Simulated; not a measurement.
# FeCsF3, r2SCAN: a self-consistent calculation at fixed positions

Program: an electronic-structure code (development build), plane waves with its own PAW datasets. The cell is a crystal's, with a point defect. It was generated, and needn't be a real material.

## Input

Lengths are in Å, energies in eV and positions fractional. Keys for the starting density, mixing and convergence are left out.

```yaml
crystal:
  lattice:
    - [4.390337, -0.007827, 0.043966]
    - [-0.007827, 4.322586, 0.03581]
    - [0.043966, 0.03581, 4.396419]
  atoms:
    - { symbol: Fe, position: [0.004854, 0.96733, 0.000261] }
    - { symbol: Cs, position: [0.52854, 0.522987, 0.507056] }
    - { symbol: F, position: [0.490391, 0.982846, 0.025073] }
    - { symbol: F, position: [0.990578, 0.488452, 0.976812] }
    - { symbol: F, position: [0.976645, 0.004379, 0.474157] }
kpoints:
  mp_grid: { grid: [4, 4, 4], shift: [0.0, 0.0, 0.0] }
magnetization:
  spin_polarized: false
scf:
  occupations: { method: fermi_dirac }
  lower_state_search: "off"
hamiltonian:
  pseudopotentials: { kind: paw }
  xc: r2scan
basis:
  ecutwfc: 500
```

## Result

- Free energy: -12602.8109 eV per cell, -2520.5622 eV per atom (its zero depends on the PAW datasets)
- Energy extrapolated to zero smearing: -12602.8092 eV per cell
- Valence electrons: 46
- k-points at the start of the run: 36
- Spin: not polarised

Electrons near each atom are the smooth valence density's integral over a sphere (radii in Å: Fe 1.40, Cs 1.40, F 0.96). The spheres may overlap, only waves up to 11 Å⁻¹ are summed, and the values aren't ionic charges.

| Atom | Electrons |
|---|---|
| Fe 1 | 15.02 |
| Cs 2 | 6.72 |
| F 3 | 6.70 |
| F 4 | 6.70 |
| F 5 | 6.70 |

Long-wave Fourier components of the smooth valence density, as its integral over the cell times exp(-iG·r), in electrons:

| h k l | d, Å | Re | Im |
|---|---|---|---|
| 0 0 1 | 4.395 | 14.3 | -0.91 |
| 1 0 0 | 4.390 | 14.3 | 1.43 |
| 0 1 0 | 4.322 | 14.1 | 3.46 |
| 1 0 1 | 3.138 | 9.24 | -1.14 |
| 0 1 1 | 3.107 | 8.95 | -0.53 |
| 1 -1 0 | 3.086 | 8.60 | -1.50 |
| 1 0 -1 | 3.075 | 9.05 | -2.35 |
| 1 1 0 | 3.074 | 8.72 | 0.00 |
| 0 1 -1 | 3.057 | 8.57 | 5.00 |
| 1 1 1 | 2.550 | -6.27 | -0.33 |
| 1 -1 1 | 2.528 | -6.41 | -3.58 |
| 1 -1 -1 | 2.523 | -6.71 | -2.23 |
| 1 1 -1 | 2.489 | -6.20 | 1.01 |
| 0 0 2 | 2.198 | 22.8 | 1.19 |

This state isn't known to be the ground state.
